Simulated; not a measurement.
# K2Al2Si2O8, BLYP: a self-consistent calculation at fixed positions

Program: an electronic-structure code (development build), plane waves with its own PAW datasets. The cell is disordered. It was generated, and needn't be a real material.

## Input

Lengths are in Å, energies in eV and positions fractional. Keys for the starting density, mixing and convergence are left out.

```yaml
crystal:
  lattice:
    - [6.29827, -0.255433, 0.446696]
    - [-0.078652, 5.84184, -0.778504]
    - [-0.358479, 0.894124, 5.541906]
  atoms:
    - { symbol: K, position: [0.137769, 0.371112, 0.920835] }
    - { symbol: K, position: [0.320209, 0.023103, 0.434702] }
    - { symbol: Al, position: [0.633927, 0.78674, 0.091091] }
    - { symbol: Al, position: [0.781711, 0.139696, 0.612174] }
    - { symbol: Si, position: [0.234807, 0.521877, 0.416493] }
    - { symbol: Si, position: [0.611806, 0.455608, 0.384473] }
    - { symbol: O, position: [0.710398, 0.50546, 0.748238] }
    - { symbol: O, position: [0.99489, 0.797386, 0.04792] }
    - { symbol: O, position: [0.323512, 0.816673, 0.899651] }
    - { symbol: O, position: [0.472792, 0.093607, 0.972296] }
    - { symbol: O, position: [0.90556, 0.834764, 0.448699] }
    - { symbol: O, position: [0.918886, 0.093892, 0.253555] }
    - { symbol: O, position: [0.924377, 0.573596, 0.278465] }
    - { symbol: O, position: [0.83804, 0.79746, 0.768382] }
kpoints:
  mp_grid: { grid: [3, 3, 3], shift: [0.0, 0.5, 0.0] }
magnetization:
  spin_polarized: false
scf:
  occupations: { method: methfessel_paxton, width: 0.0937 }
  lower_state_search: "off"
hamiltonian:
  pseudopotentials: { kind: paw }
  xc: blyp
basis:
  ecutwfc: 420
```

## Result

- Free energy: -9979.9245 eV per cell, -712.8518 eV per atom (its zero depends on the PAW datasets)
- Energy extrapolated to zero smearing: -9979.9235 eV per cell
- Valence electrons: 80
- k-points at the start of the run: 14
- Spin: not polarised

Electrons near each atom are the smooth valence density's integral over a sphere (radii in Å: K 1.40, Al 1.40, Si 1.40, O 0.95). The spheres may overlap, only waves up to 11 Å⁻¹ are summed, and the values aren't ionic charges.

| Atom | Electrons |
|---|---|
| K 1 | 7.91 |
| K 2 | 7.95 |
| Al 3 | 1.84 |
| Al 4 | 1.86 |
| Si 5 | 2.98 |
| Si 6 | 3.24 |
| O 7 | 5.43 |
| O 8 | 5.33 |
| O 9 | 5.35 |
| O 10 | 5.38 |
| O 11 | 5.39 |
| O 12 | 5.40 |
| O 13 | 5.48 |
| O 14 | 5.40 |

Long-wave Fourier components of the smooth valence density, as the integral over the cell of the density times exp(-iG·r), in electrons:

| h k l | d, Å | Re | Im |
|---|---|---|---|
| 1 0 0 | 6.307 | 12.3 | 2.44 |
| 0 1 0 | 5.880 | 5.40 | 10.4 |
| 0 0 1 | 5.623 | 5.08 | -1.48 |
| 1 -1 0 | 4.442 | 2.43 | -14.0 |
| 1 0 1 | 4.200 | -1.23 | -13.7 |
| 1 0 -1 | 4.194 | 0.82 | 2.59 |
| 1 1 0 | 4.172 | -10.4 | 2.56 |
| 0 1 1 | 4.122 | -3.51 | -4.65 |
| 0 1 -1 | 4.008 | 1.53 | 5.05 |
| 1 -1 -1 | 3.521 | -6.42 | 3.67 |
| 1 -1 1 | 3.452 | -6.58 | 5.85 |
| 1 1 1 | 3.385 | -0.96 | -0.42 |
| 1 1 -1 | 3.317 | -7.05 | 5.51 |
| 2 0 0 | 3.153 | 1.15 | 16.1 |

This state isn't known to be the ground state.
